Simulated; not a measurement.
# LuPb3, HSE06: a self-consistent calculation at fixed positions

Program: an electronic-structure code (development build), plane waves with its own PAW datasets. The cell is a known structure type with other elements put in, at an estimated volume. It was generated, and needn't be a real material.

## Input

Lengths are in Å, energies in eV and positions fractional. Keys for the starting density, mixing and convergence are left out.

```yaml
crystal:
  lattice:
    - [4.81826, 0.0, 0.0]
    - [0.0, 4.81826, 0.0]
    - [0.0, 0.0, 4.81826]
  atoms:
    - { symbol: Lu, position: [0.0, 0.0, 0.0] }
    - { symbol: Pb, position: [0.0, 0.5, 0.5] }
    - { symbol: Pb, position: [0.5, 0.0, 0.5] }
    - { symbol: Pb, position: [0.5, 0.5, 0.0] }
kpoints:
  mp_grid: { grid: [2, 2, 2], shift: [0, 0, 0] }
magnetization:
  spin_polarized: false
scf:
  occupations: { method: fermi_dirac }
hamiltonian:
  pseudopotentials: { kind: paw }
  xc: hse06
basis:
  ecutwfc: 420
```

## Result

The hybrid ran on the mesh above. Its free energy and density were then corrected to a 4×4×4 mesh, by adding the change that a PBE run showed between the two meshes.

- Free energy: -50463.1090 eV per cell, -12615.7772 eV per atom (its zero depends on the PAW datasets)
- Valence electrons: 67
- k-points at the start of the run: 4
- Spin: not polarised

Electrons near each atom are the smooth valence density's integral over a sphere (radii in Å: Lu 1.40, Pb 1.40). The spheres may overlap, only waves up to 11 Å⁻¹ are summed, and the values aren't ionic charges.

| Atom | Electrons |
|---|---|
| Lu 1 | 22.69 |
| Pb 2 | 12.06 |
| Pb 3 | 12.06 |
| Pb 4 | 12.06 |

Long-wave Fourier components of the smooth valence density, as its integral over the cell times exp(-iG·r), in electrons:

| h k l | d, Å | Re | Im |
|---|---|---|---|
| 0 0 1 | 4.818 | 10.3 | 0.00 |
| 0 1 0 | 4.818 | 10.3 | 0.00 |
| 1 0 0 | 4.818 | 10.3 | 0.00 |
| 0 1 1 | 3.407 | 9.75 | 0.00 |
| 0 1 -1 | 3.407 | 9.75 | 0.00 |
| 1 0 1 | 3.407 | 9.75 | 0.00 |
| 1 0 -1 | 3.407 | 9.75 | 0.00 |
| 1 1 0 | 3.407 | 9.75 | 0.00 |
| 1 -1 0 | 3.407 | 9.75 | 0.00 |
| 1 1 1 | 2.782 | 37.0 | 0.00 |
| 1 1 -1 | 2.782 | 37.0 | 0.00 |
| 1 -1 1 | 2.782 | 37.0 | 0.00 |
| 1 -1 -1 | 2.782 | 37.0 | 0.00 |
| 0 0 2 | 2.409 | 31.9 | 0.00 |

This state isn't known to be the ground state.
